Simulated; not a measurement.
# Y3Na4CdO8, a composed functional: a self-consistent calculation at fixed positions

Program: an electronic-structure code (development build), plane waves with its own PAW datasets. The cell is a crystal's, with a point defect. It was generated, and needn't be a real material.

## Input

Lengths are in Å, energies in eV and positions fractional. Keys for the starting density, mixing and convergence are left out.

```yaml
crystal:
  lattice:
    - [0.05203, 6.701014, 3.343274]
    - [4.959821, 0.046394, 3.432849]
    - [5.015648, 0.074795, -3.306888]
  atoms:
    - { symbol: "Y", position: [0.611548, 0.711222, 0.035008] }
    - { symbol: "Y", position: [0.360187, 0.29556, 0.945724] }
    - { symbol: Na, position: [0.135332, 0.448394, 0.295347] }
    - { symbol: Na, position: [0.873126, 0.570188, 0.696726] }
    - { symbol: "Y", position: [0.09619, 0.954589, 0.795857] }
    - { symbol: Cd, position: [0.902222, 0.037091, 0.223339] }
    - { symbol: O, position: [0.640579, 0.916831, 0.277575] }
    - { symbol: O, position: [0.631894, 0.421522, 0.84392] }
    - { symbol: O, position: [0.352251, 0.065144, 0.729188] }
    - { symbol: O, position: [0.367556, 0.578002, 0.178446] }
    - { symbol: Na, position: [0.625195, 0.180051, 0.557114] }
    - { symbol: Na, position: [0.365752, 0.828036, 0.428927] }
    - { symbol: O, position: [0.131881, 0.160571, 0.082451] }
    - { symbol: O, position: [0.120904, 0.709678, 0.599056] }
    - { symbol: O, position: [0.875307, 0.81401, 0.95152] }
    - { symbol: O, position: [0.895989, 0.29509, 0.425213] }
kpoints:
  mp_grid: { grid: [3, 4, 4], shift: [0.5, 0.5, 0.5] }
magnetization:
  spin_polarized: false
scf:
  occupations: { method: fermi_dirac }
  lower_state_search: "off"
hamiltonian:
  pseudopotentials: { kind: paw }
  xc:
    exchange: { pbe: { weight: 1.0, kappa: 0.631, mu: 0.2129 } }
    correlation: pbesol
basis:
  ecutwfc: 420
```

## Result

- Free energy: -30300.9743 eV per cell, -1893.8109 eV per atom (its zero depends on the PAW datasets)
- Energy extrapolated to zero smearing: -30300.8431 eV per cell
- Valence electrons: 137
- k-points at the start of the run: 24
- Spin: not polarised

Electrons near each atom are the smooth valence density's integral over a sphere (radii in Å: Y 1.40, Na 1.40, Cd 1.40, O 0.95). The spheres may overlap, only waves up to 11 Å⁻¹ are summed, and the values aren't ionic charges.

| Atom | Electrons |
|---|---|
| Y 1 | 8.97 |
| Y 2 | 8.93 |
| Na 3 | 8.49 |
| Na 4 | 8.43 |
| Y 5 | 9.09 |
| Cd 6 | 18.73 |
| O 7 | 5.61 |
| O 8 | 5.53 |
| O 9 | 5.70 |
| O 10 | 5.60 |
| Na 11 | 8.36 |
| Na 12 | 8.47 |
| O 13 | 5.63 |
| O 14 | 5.64 |
| O 15 | 5.62 |
| O 16 | 5.59 |

Long-wave Fourier components of the smooth valence density, as its integral over the cell times exp(-iG·r), in electrons:

| h k l | d, Å | Re | Im |
|---|---|---|---|
| 1 0 0 | 6.714 | 11.4 | 2.72 |
| 0 0 1 | 5.184 | 5.98 | -9.69 |
| 1 1 0 | 5.177 | 8.40 | 3.18 |
| 0 1 0 | 5.153 | 14.9 | 0.15 |
| 1 0 -1 | 5.110 | -6.77 | 7.20 |
| 0 1 1 | 4.987 | -2.03 | -8.43 |
| 1 1 1 | 4.050 | 0.26 | -8.63 |
| 1 -1 -1 | 3.958 | -9.39 | 6.79 |
| 1 0 1 | 3.525 | 0.63 | -6.43 |
| 2 1 0 | 3.506 | 4.43 | 8.13 |
| 1 -1 0 | 3.484 | 7.33 | 5.89 |
| 2 0 -1 | 3.455 | -7.34 | 3.12 |
| 1 1 -1 | 3.370 | -6.34 | 8.26 |
| 2 0 0 | 3.357 | 2.81 | 7.75 |

This state isn't known to be the ground state.
